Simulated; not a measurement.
# Ba2RuMoO5, a composed functional: a self-consistent calculation at fixed positions

Program: an electronic-structure code (development build), plane waves with its own PAW datasets. The cell is a crystal's, with a point defect. It was generated, and needn't be a real material.

## Input

Lengths are in Å, energies in eV and positions fractional. Keys for the starting density, mixing and convergence are left out.

```yaml
crystal:
  lattice:
    - [0.07444, 4.070064, 4.114949]
    - [4.049302, 0.073568, 4.115822]
    - [4.045797, 4.067431, 0.077073]
  atoms:
    - { symbol: Ba, position: [0.239997, 0.269708, 0.243808] }
    - { symbol: Ba, position: [0.740454, 0.748687, 0.750909] }
    - { symbol: Ru, position: [0.498869, 0.527153, 0.47511] }
    - { symbol: Mo, position: [0.00753, 0.986206, 0.996309] }
    - { symbol: O, position: [0.720149, 0.248757, 0.252617] }
    - { symbol: O, position: [0.280635, 0.768774, 0.229997] }
    - { symbol: O, position: [0.2536, 0.731233, 0.750158] }
    - { symbol: O, position: [0.278378, 0.251616, 0.711537] }
    - { symbol: O, position: [0.767073, 0.768239, 0.252001] }
kpoints:
  mp_grid: { grid: [2, 2, 2], shift: [0, 0, 0] }
magnetization:
  spin_polarized: false
scf:
  occupations: { method: fermi_dirac }
hamiltonian:
  pseudopotentials: { kind: paw }
  xc:
    exchange: pbe
    correlation: pbe
    exx: { coeff: 0.146, omega: 0.147 }
basis:
  ecutwfc: 420
```

## Result

The hybrid ran on the mesh above. Its free energy and density were then corrected to a 4×4×4 mesh, by adding the change that a PBE run showed between the two meshes.

- Free energy: -25581.2450 eV per cell, -2842.3606 eV per atom (its zero depends on the PAW datasets)
- Valence electrons: 80
- k-points at the start of the run: 8
- Spin: not polarised

Electrons near each atom are the smooth valence density's integral over a sphere (radii in Å: Ba 1.40, Ru 1.40, Mo 1.40, O 0.95). The spheres may overlap, only waves up to 11 Å⁻¹ are summed, and the values aren't ionic charges.

| Atom | Electrons |
|---|---|
| Ba 1 | 7.42 |
| Ba 2 | 7.43 |
| Ru 3 | 15.71 |
| Mo 4 | 12.94 |
| O 5 | 5.69 |
| O 6 | 5.77 |
| O 7 | 5.75 |
| O 8 | 5.67 |
| O 9 | 5.76 |

Long-wave Fourier components of the smooth valence density, as its integral over the cell times exp(-iG·r), in electrons:

| h k l | d, Å | Re | Im |
|---|---|---|---|
| 1 1 1 | 4.751 | -0.65 | -4.65 |
| 0 1 0 | 4.637 | -2.23 | 8.18 |
| 1 0 0 | 4.635 | -4.70 | -5.83 |
| 0 0 1 | 4.633 | -2.53 | -7.11 |
| 1 1 0 | 4.076 | 15.8 | 0.43 |
| 1 0 1 | 4.031 | 26.0 | 1.65 |
| 0 1 1 | 4.009 | 15.8 | 1.35 |
| 2 1 1 | 2.893 | 18.7 | 6.16 |
| 1 2 1 | 2.886 | 9.79 | -2.54 |
| 1 1 2 | 2.868 | 17.8 | 1.54 |
| 0 1 -1 | 2.840 | 17.6 | 0.32 |
| 1 0 -1 | 2.831 | 9.54 | -1.55 |
| 1 -1 0 | 2.818 | 17.5 | 0.80 |
| 2 2 1 | 2.481 | -4.50 | -0.73 |

This state isn't known to be the ground state.
